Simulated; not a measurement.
# Pd2Tl4, a composed functional: a self-consistent calculation at fixed positions

Program: an electronic-structure code (development build), plane waves with its own PAW datasets. The cell matches entry 1524515 of the Crystallography Open Database, at 0.974 times its volume per atom.

## Input

Lengths are in Å, energies in eV and positions fractional. Keys for the starting density, mixing and convergence are left out.

```yaml
crystal:
  lattice:
    - [-3.32680046, 3.32680046, 2.8489942]
    - [3.32680046, -3.32680046, 2.8489942]
    - [3.32680046, 3.32680046, -2.8489942]
  atoms:
    - { symbol: Pd, position: [0.25, 0.25, 0.0], spin: 1.0 }
    - { symbol: Pd, position: [0.75, 0.75, 0.0], spin: 1.0 }
    - { symbol: Tl, position: [0.6656, 0.1656, 0.8312] }
    - { symbol: Tl, position: [0.1656, 0.3344, 0.5] }
    - { symbol: Tl, position: [0.3344, 0.8344, 0.1688] }
    - { symbol: Tl, position: [0.8344, 0.6656, 0.5] }
kpoints:
  mp_grid: { grid: [3, 3, 2], shift: [0, 0, 0] }
magnetization:
  spin_polarized: true
scf:
  occupations: { method: methfessel_paxton, width: 0.0295 }
hamiltonian:
  pseudopotentials: { kind: paw }
  xc:
    exchange: pbe
    correlation: pbe
    exx: { coeff: 0.308, omega: 0.166 }
basis:
  ecutwfc: 420
```

## Result

The hybrid ran on the mesh above. Its free energy and density were then corrected to a 4×4×4 mesh, by adding the change that a PBE run showed between the two meshes.

- Free energy: -59747.2077 eV per cell, -9957.8680 eV per atom (its zero depends on the PAW datasets)
- Valence electrons: 88
- Spin: collinear, with every site's spin moment under 0.01 μB

Electrons near each atom are the smooth valence density's integral over a sphere (radii in Å: Pd 1.40, Tl 1.40). The spheres may overlap, only waves up to 11 Å⁻¹ are summed, and the values aren't ionic charges.

| Atom | Electrons |
|---|---|
| Pd 1 | 17.41 |
| Pd 2 | 17.41 |
| Tl 3 | 11.33 |
| Tl 4 | 11.33 |
| Tl 5 | 11.33 |
| Tl 6 | 11.33 |

Long-wave Fourier components of the smooth valence density, as its integral over the cell times exp(-iG·r), in electrons:

| h k l | d, Å | Re | Im |
|---|---|---|---|
| 1 -1 0 | 4.705 | 20.0 | 0.00 |
| 0 0 1 | 4.705 | 20.0 | 0.00 |
| 1 -1 -1 | 3.327 | 10.3 | 0.00 |
| 1 -1 1 | 3.327 | 10.3 | 0.00 |
| 1 1 -1 | 2.849 | 3.65 | 0.00 |
| 2 -1 -1 | 2.638 | -17.9 | 0.00 |
| 0 1 1 | 2.638 | 17.9 | 0.00 |
| 0 1 -2 | 2.638 | -17.9 | 0.00 |
| 1 0 1 | 2.638 | -17.9 | 0.00 |
| 1 0 -2 | 2.638 | 17.9 | 0.00 |
| 1 -2 0 | 2.638 | -17.9 | 0.00 |
| 1 -2 1 | 2.638 | 17.9 | 0.00 |
| 2 -1 0 | 2.638 | 17.9 | 0.00 |
| 0 2 -1 | 2.437 | -24.7 | 0.00 |

This state isn't known to be the ground state.
